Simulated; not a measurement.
# Pt4DySi2Sb4Pr2, PBE: a self-consistent calculation at fixed positions

Program: an electronic-structure code (development build), plane waves with its own PAW datasets. The cell is a stack of two films. It was generated, and needn't be a real material.

## Input

Lengths are in Å, energies in eV and positions fractional. Keys for the starting density, mixing and convergence are left out.

```yaml
crystal:
  lattice:
    - [5.077423, 0.033985, 0.226137]
    - [0.777848, 4.049685, -0.038662]
    - [0.62463, -0.243062, 13.68239]
  atoms:
    - { symbol: Pt, position: [0.290304, 0.164563, 0.268873] }
    - { symbol: Pt, position: [0.140621, 0.735435, 0.122553] }
    - { symbol: Dy, position: [0.718707, 0.457758, 0.193205] }
    - { symbol: Si, position: [0.784349, 0.913971, 0.018879] }
    - { symbol: Si, position: [0.355037, 0.121641, 0.085234] }
    - { symbol: Sb, position: [0.806745, 0.488813, 0.436275] }
    - { symbol: Sb, position: [0.305207, 0.98271, 0.438612] }
    - { symbol: Sb, position: [0.30105, 0.487966, 0.544036] }
    - { symbol: Sb, position: [0.81156, 0.983895, 0.333293] }
    - { symbol: Pr, position: [0.309535, 0.485305, 0.943805] }
    - { symbol: Pr, position: [0.807589, 0.988517, 0.596401] }
    - { symbol: Pt, position: [0.809358, 0.482292, 0.766399] }
    - { symbol: Pt, position: [0.312944, 0.976112, 0.768122] }
kpoints:
  mp_grid: { grid: [4, 5, 2], shift: [0.5, 0.5, 0.5] }
magnetization:
  spin_polarized: false
scf:
  occupations: { method: fermi_dirac }
  lower_state_search: "off"
hamiltonian:
  pseudopotentials: { kind: paw }
  xc: pbe
basis:
  ecutwfc: 420
```

## Result

- Free energy: -101767.9227 eV per cell, -7828.3017 eV per atom (its zero depends on the PAW datasets)
- Energy extrapolated to zero smearing: -101767.1760 eV per cell
- Valence electrons: 186
- k-points at the start of the run: 20
- Spin: not polarised

Electrons near each atom are the smooth valence density's integral over a sphere (radii in Å: Pt 1.40, Dy 1.40, Si 1.40, Sb 1.40, Pr 1.40). The spheres may overlap, only waves up to 11 Å⁻¹ are summed, and the values aren't ionic charges.

| Atom | Electrons |
|---|---|
| Pt 1 | 17.22 |
| Pt 2 | 17.44 |
| Dy 3 | 18.13 |
| Si 4 | 3.38 |
| Si 5 | 4.30 |
| Sb 6 | 13.64 |
| Sb 7 | 13.73 |
| Sb 8 | 13.53 |
| Sb 9 | 13.64 |
| Pr 10 | 10.58 |
| Pr 11 | 10.56 |
| Pt 12 | 16.68 |
| Pt 13 | 16.68 |

Long-wave Fourier components of the smooth valence density, as its integral over the cell times exp(-iG·r), in electrons:

| h k l | d, Å | Re | Im |
|---|---|---|---|
| 0 0 1 | 13.634 | -18.5 | -23.7 |
| 0 0 2 | 6.817 | -20.7 | -0.51 |
| 1 0 0 | 4.963 | 1.86 | -9.33 |
| 1 0 1 | 4.813 | 3.56 | -13.4 |
| 0 0 3 | 4.545 | -24.4 | -16.8 |
| 1 0 -1 | 4.527 | -2.18 | -5.57 |
| 1 0 2 | 4.207 | -1.29 | -20.9 |
| 0 1 0 | 4.042 | -5.91 | -1.49 |
| 0 1 -1 | 3.915 | -6.49 | 11.7 |
| 1 0 -2 | 3.842 | 0.94 | -9.20 |
| 0 1 1 | 3.838 | -17.6 | 4.42 |
| 0 1 -2 | 3.534 | -20.9 | -1.20 |
| 1 0 3 | 3.523 | 5.37 | -4.85 |
| 1 1 0 | 3.489 | -1.15 | -16.7 |

This state isn't known to be the ground state.
